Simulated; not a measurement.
# O4Zr2, r2SCAN: a self-consistent calculation at fixed positions

Program: an electronic-structure code (development build), plane waves with its own PAW datasets. The cell matches entry 1525705 of the Crystallography Open Database, at 1.000 times its volume per atom.

## Input

Lengths are in Å, energies in eV and positions fractional. Keys for the starting density, mixing and convergence are left out.

```yaml
crystal:
  lattice:
    - [3.5781, 0.0, 0.0]
    - [0.0, 3.5781, 0.0]
    - [0.0, 0.0, 5.1623]
  atoms:
    - { symbol: O, position: [0.0, 0.5, 0.0484] }
    - { symbol: O, position: [0.0, 0.5, 0.5484] }
    - { symbol: O, position: [0.5, 0.0, 0.4516] }
    - { symbol: O, position: [0.5, 0.0, 0.9516] }
    - { symbol: Zr, position: [0.0, 0.0, 0.0] }
    - { symbol: Zr, position: [0.5, 0.5, 0.5] }
kpoints:
  mp_grid: { grid: [5, 5, 4], shift: [0.5, 0.5, 0.0] }
magnetization:
  spin_polarized: false
scf:
  occupations: { method: fermi_dirac }
  lower_state_search: "off"
hamiltonian:
  pseudopotentials: { kind: paw }
  xc: r2scan
basis:
  ecutwfc: 500
```

## Result

- Free energy: -10666.0882 eV per cell, -1777.6814 eV per atom (its zero depends on the PAW datasets)
- Energy extrapolated to zero smearing: -10666.0882 eV per cell
- Valence electrons: 48
- k-points at the start of the run: 18
- Spin: not polarised

Electrons near each atom are the smooth valence density's integral over a sphere (radii in Å: O 0.95, Zr 1.40). The spheres may overlap, only waves up to 11 Å⁻¹ are summed, and the values aren't ionic charges.

| Atom | Electrons |
|---|---|
| O 1 | 6.06 |
| O 2 | 6.06 |
| O 3 | 6.06 |
| O 4 | 6.06 |
| Zr 5 | 11.99 |
| Zr 6 | 11.99 |

Long-wave Fourier components of the smooth valence density, as its integral over the cell times exp(-iG·r), in electrons:

| h k l | d, Å | Re | Im |
|---|---|---|---|
| 0 1 1 | 2.941 | 11.6 | 0.00 |
| 0 1 -1 | 2.941 | 11.6 | 0.00 |
| 1 0 1 | 2.941 | 11.6 | 0.00 |
| 1 0 -1 | 2.941 | 11.6 | 0.00 |
| 0 0 2 | 2.581 | 23.9 | 0.00 |
| 1 1 0 | 2.530 | -6.77 | 0.00 |
| 1 -1 0 | 2.530 | -6.77 | 0.00 |
| 0 1 2 | 2.093 | 0.00 | 7.62 |
| 0 1 -2 | 2.093 | 0.00 | -7.62 |
| 1 0 2 | 2.093 | 0.00 | -7.62 |
| 1 0 -2 | 2.093 | 0.00 | 7.62 |
| 1 1 2 | 1.807 | -3.53 | 0.00 |
| 1 1 -2 | 1.807 | -3.53 | 0.00 |
| 1 -1 2 | 1.807 | -3.53 | 0.00 |

This state isn't known to be the ground state.
